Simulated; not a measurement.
# Ba2WNiO6, r2SCAN: a self-consistent calculation at fixed positions

Program: an electronic-structure code (development build), plane waves with its own PAW datasets. The cell is a slab in vacuum. It was generated, and needn't be a real material.

## Input

Lengths are in Å, energies in eV and positions fractional. Keys for the starting density, mixing and convergence are left out.

```yaml
crystal:
  lattice:
    - [5.787915, 0.0, 0.0]
    - [-2.666676, 4.84719, 0.0]
    - [0.0, 0.0, 20.61247782]
  atoms:
    - { symbol: Ba, position: [0.543623, 0.446751, 0.58716613] }
    - { symbol: Ba, position: [0.883576, 0.127827, 0.47098717] }
    - { symbol: W, position: [0.208475, 0.777739, 0.52918793] }
    - { symbol: Ni, position: [0.544663, 0.457042, 0.41237158] }
    - { symbol: O, position: [0.536936, 0.942715, 0.58762842] }
    - { symbol: O, position: [0.375117, 0.1202, 0.4718013] }
    - { symbol: O, position: [0.890116, 0.629736, 0.47133573] }
    - { symbol: O, position: [0.049866, 0.452424, 0.58633973] }
    - { symbol: O, position: [0.050687, 0.947423, 0.58641828] }
    - { symbol: O, position: [0.375348, 0.621515, 0.47081944] }
kpoints:
  mp_grid: { grid: [4, 4, 1], shift: [0.0, 0.0, 0.0] }
magnetization:
  spin_polarized: false
scf:
  occupations: { method: fermi_dirac }
  lower_state_search: "off"
hamiltonian:
  pseudopotentials: { kind: paw }
  xc: r2scan
efield:
  axis: 3
  dipole_correction: true
  amplitude: 0.043
basis:
  ecutwfc: 500
```

## Result

- Free energy: -31585.9242 eV per cell, -3158.5924 eV per atom (its zero depends on the PAW datasets)
- Energy extrapolated to zero smearing: -31585.7846 eV per cell
- Valence electrons: 88
- k-points at the start of the run: 10
- Spin: not polarised

Electrons near each atom are the smooth valence density's integral over a sphere (radii in Å: Ba 1.40, W 1.40, Ni 1.38, O 0.95). The spheres may overlap, only waves up to 11 Å⁻¹ are summed, and the values aren't ionic charges.

| Atom | Electrons |
|---|---|
| Ba 1 | 7.34 |
| Ba 2 | 7.36 |
| W 3 | 12.81 |
| Ni 4 | 17.24 |
| O 5 | 5.58 |
| O 6 | 5.66 |
| O 7 | 5.68 |
| O 8 | 5.60 |
| O 9 | 5.59 |
| O 10 | 5.69 |

Long-wave Fourier components of the smooth valence density, as its integral over the cell times exp(-iG·r), in electrons:

| h k l | d, Å | Re | Im |
|---|---|---|---|
| 0 0 1 | 20.613 | -79.6 | 2.64 |
| 0 0 2 | 10.306 | 57.4 | -3.47 |
| 0 0 3 | 6.871 | -28.8 | 1.64 |
| 0 0 4 | 5.153 | 2.46 | 2.29 |
| 1 0 0 | 5.071 | -12.4 | -6.27 |
| 1 0 1 | 4.924 | 14.3 | 14.4 |
| 1 0 -1 | 4.924 | 5.72 | -1.19 |
| 1 -1 0 | 4.866 | 4.28 | -12.5 |
| 0 1 0 | 4.847 | -13.5 | 5.61 |
| 1 -1 1 | 4.736 | -5.63 | 2.58 |
| 1 -1 -1 | 4.736 | 0.74 | 19.7 |
| 0 1 1 | 4.718 | 7.12 | 1.97 |
| 0 1 -1 | 4.718 | 15.3 | -13.9 |
| 1 0 2 | 4.550 | -11.4 | -20.8 |

This state isn't known to be the ground state.
